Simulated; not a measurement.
# Ga6O18La6, a composed functional: a self-consistent calculation at fixed positions

Program: an electronic-structure code (development build), plane waves with its own PAW datasets. The cell is a slab in vacuum. It was generated, and needn't be a real material.

## Input

Lengths are in Å, energies in eV and positions fractional. Keys for the starting density, mixing and convergence are left out.

```yaml
crystal:
  lattice:
    - [5.394862, 0.0, 0.0]
    - [2.851469, -4.686202, 0.0]
    - [0.0, 0.0, 24.698315]
  atoms:
    - { symbol: Ga, position: [0.041283, 0.992552, 0.016461] }
    - { symbol: Ga, position: [0.354237, 0.361244, 0.187123] }
    - { symbol: Ga, position: [0.689144, 0.667954, 0.364133] }
    - { symbol: Ga, position: [0.706081, 0.678887, 0.112891] }
    - { symbol: Ga, position: [0.994961, 0.019956, 0.290867] }
    - { symbol: Ga, position: [0.250222, 0.366632, 0.443735] }
    - { symbol: O, position: [0.508889, 0.989029, 0.152162] }
    - { symbol: O, position: [0.85092, 0.3035, 0.324844] }
    - { symbol: O, position: [0.169117, 0.589378, 0.499943] }
    - { symbol: O, position: [0.843205, 0.889844, 0.057532] }
    - { symbol: O, position: [0.112347, 0.210193, 0.237662] }
    - { symbol: O, position: [0.413197, 0.5792, 0.399894] }
    - { symbol: O, position: [0.076925, 0.515846, 0.129157] }
    - { symbol: O, position: [0.356011, 0.835634, 0.307498] }
    - { symbol: O, position: [0.715024, 0.162432, 0.486816] }
    - { symbol: O, position: [0.812864, 0.438396, 0.049789] }
    - { symbol: O, position: [0.145191, 0.708428, 0.231094] }
    - { symbol: O, position: [0.430813, 0.049437, 0.395767] }
    - { symbol: O, position: [0.558931, 0.469756, 0.146211] }
    - { symbol: O, position: [0.872575, 0.780912, 0.332166] }
    - { symbol: O, position: [0.171229, 0.10311, 0.491638] }
    - { symbol: O, position: [0.331359, 0.881125, 0.070948] }
    - { symbol: O, position: [0.628899, 0.22417, 0.244074] }
    - { symbol: O, position: [0.955643, 0.5691, 0.420722] }
    - { symbol: La, position: [0.354607, 0.371565, 0.060059] }
    - { symbol: La, position: [0.642086, 0.712024, 0.236009] }
    - { symbol: La, position: [0.971271, 0.036037, 0.408767] }
    - { symbol: La, position: [0.037827, 0.057139, 0.142121] }
    - { symbol: La, position: [0.310007, 0.339238, 0.314033] }
    - { symbol: La, position: [0.610335, 0.662087, 0.482006] }
kpoints:
  mp_grid: { grid: [4, 4, 1], shift: [0.0, 0.5, 0.0] }
magnetization:
  spin_polarized: false
scf:
  occupations: { method: fermi_dirac }
  lower_state_search: "off"
hamiltonian:
  pseudopotentials: { kind: paw }
  xc: { exchange: rpbe, correlation: lyp }
basis:
  ecutwfc: 420
```

## Result

- Free energy: -70527.3788 eV per cell, -2350.9126 eV per atom (its zero depends on the PAW datasets)
- Energy extrapolated to zero smearing: -70527.2518 eV per cell
- Valence electrons: 252
- k-points at the start of the run: 8
- Spin: not polarised

Electrons near each atom are the smooth valence density's integral over a sphere (radii in Å: Ga 1.40, O 0.95, La 1.40). The spheres may overlap, only waves up to 11 Å⁻¹ are summed, and the values aren't ionic charges.

| Atom | Electrons |
|---|---|
| Ga 1 | 12.71 |
| Ga 2 | 13.45 |
| Ga 3 | 14.14 |
| Ga 4 | 13.97 |
| Ga 5 | 14.65 |
| Ga 6 | 14.85 |
| O 7 | 5.90 |
| O 8 | 6.05 |
| O 9 | 5.62 |
| O 10 | 5.78 |
| O 11 | 5.78 |
| O 12 | 5.80 |
| O 13 | 5.94 |
| O 14 | 5.94 |
| O 15 | 5.52 |
| O 16 | 5.66 |
| O 17 | 5.76 |
| O 18 | 5.83 |
| O 19 | 5.89 |
| O 20 | 6.00 |
| O 21 | 5.59 |
| O 22 | 5.81 |
| O 23 | 5.82 |
| O 24 | 6.18 |
| La 25 | 8.27 |
| La 26 | 8.33 |
| La 27 | 8.43 |
| La 28 | 8.40 |
| La 29 | 8.42 |
| La 30 | 8.29 |

Long-wave Fourier components of the smooth valence density, as its integral over the cell times exp(-iG·r), in electrons:

| h k l | d, Å | Re | Im |
|---|---|---|---|
| 0 0 1 | 24.698 | -13.9 | -154 |
| 0 0 2 | 12.349 | 9.48 | 2.79 |
| 0 0 3 | 8.233 | -7.80 | -51.9 |
| 0 0 4 | 6.175 | 2.22 | -4.68 |
| 0 0 5 | 4.940 | -15.4 | -21.4 |
| 1 1 0 | 4.742 | -1.04 | -5.77 |
| 0 1 0 | 4.686 | -4.14 | 2.43 |
| 1 1 1 | 4.657 | 6.79 | 0.88 |
| 1 1 -1 | 4.657 | 13.7 | -6.01 |
| 1 0 0 | 4.609 | 8.91 | -7.14 |
| 0 1 1 | 4.604 | 11.9 | 7.59 |
| 0 1 -1 | 4.604 | 9.33 | -0.06 |
| 1 0 1 | 4.530 | 1.48 | 5.92 |
| 1 0 -1 | 4.530 | 4.62 | 5.24 |

This state isn't known to be the ground state.
